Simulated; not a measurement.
# Ru2Si2Gd2, PBE0: a self-consistent calculation at fixed positions

Program: an electronic-structure code (development build), plane waves with its own PAW datasets. The cell is strained, with displaced atoms. It was generated, and needn't be a real material.

## Input

Lengths are in Å, energies in eV and positions fractional. Keys for the starting density, mixing and convergence are left out.

```yaml
crystal:
  lattice:
    - [4.168377, -0.017377, 0.010301]
    - [-0.017377, 4.268935, 0.109329]
    - [0.016257, 0.172547, 6.568697]
  atoms:
    - { symbol: Ru, position: [0.762565, 0.246604, 0.988325], spin: 2.0 }
    - { symbol: Ru, position: [0.263426, 0.727407, 0.974985], spin: 2.0 }
    - { symbol: Si, position: [0.240485, 0.243308, 0.163422] }
    - { symbol: Si, position: [0.765899, 0.779892, 0.824717] }
    - { symbol: Gd, position: [0.215821, 0.273352, 0.684424], spin: 7.0 }
    - { symbol: Gd, position: [0.733907, 0.708256, 0.340943], spin: 7.0 }
kpoints:
  mp_grid: { grid: [3, 3, 2], shift: [0, 0, 0] }
magnetization:
  spin_polarized: true
scf:
  occupations: { method: gaussian, width: 0.0256 }
hamiltonian:
  pseudopotentials: { kind: paw }
  xc: pbe0
basis:
  ecutwfc: 420
```

## Result

The hybrid ran on the mesh above. Its free energy and density were then corrected to a 4×4×3 mesh, by adding the change that a PBE run showed between the two meshes.

- Free energy: -31703.9260 eV per cell, -5283.9877 eV per atom (its zero depends on the PAW datasets)
- Valence electrons: 76
- k-points at the start of the run: 10
- Spin: collinear
- Total spin moment of the cell: about 15.5 μB

Electrons near each atom are the smooth valence density's integral over a sphere (radii in Å: Ru 1.40, Si 1.40, Gd 1.40). The spheres may overlap, only waves up to 11 Å⁻¹ are summed, and the values aren't ionic charges. The spin moments are the program's own, from other spheres that don't overlap.

| Atom | Electrons | Spin moment, μB |
|---|---|---|
| Ru 1 | 15.62 | 0.03 |
| Ru 2 | 15.62 | 0.03 |
| Si 3 | 3.79 | -0.01 |
| Si 4 | 4.06 | 0.00 |
| Gd 5 | 15.82 | 7.16 |
| Gd 6 | 15.63 | 7.31 |

Long-wave Fourier components of the smooth valence density, as its integral over the cell times exp(-iG·r), in electrons:

| h k l | d, Å | Re | Im |
|---|---|---|---|
| 0 0 1 | 6.562 | 16.8 | 4.61 |
| 0 1 0 | 4.264 | -6.32 | -0.50 |
| 1 0 0 | 4.168 | 1.78 | 0.19 |
| 0 1 1 | 3.664 | 18.0 | -0.83 |
| 1 0 1 | 3.527 | 18.2 | 1.61 |
| 1 0 -1 | 3.510 | -18.7 | -5.00 |
| 0 1 -1 | 3.494 | -15.3 | -2.75 |
| 0 0 2 | 3.281 | 6.40 | 6.60 |
| 1 -1 0 | 2.994 | 2.93 | 5.34 |
| 1 1 0 | 2.968 | -2.70 | -4.11 |
| 1 -1 -1 | 2.758 | -20.6 | 4.17 |
| 1 1 1 | 2.746 | 23.0 | 2.93 |
| 1 -1 1 | 2.691 | -29.5 | 0.75 |
| 0 1 2 | 2.668 | -16.4 | 0.54 |

This state isn't known to be the ground state.
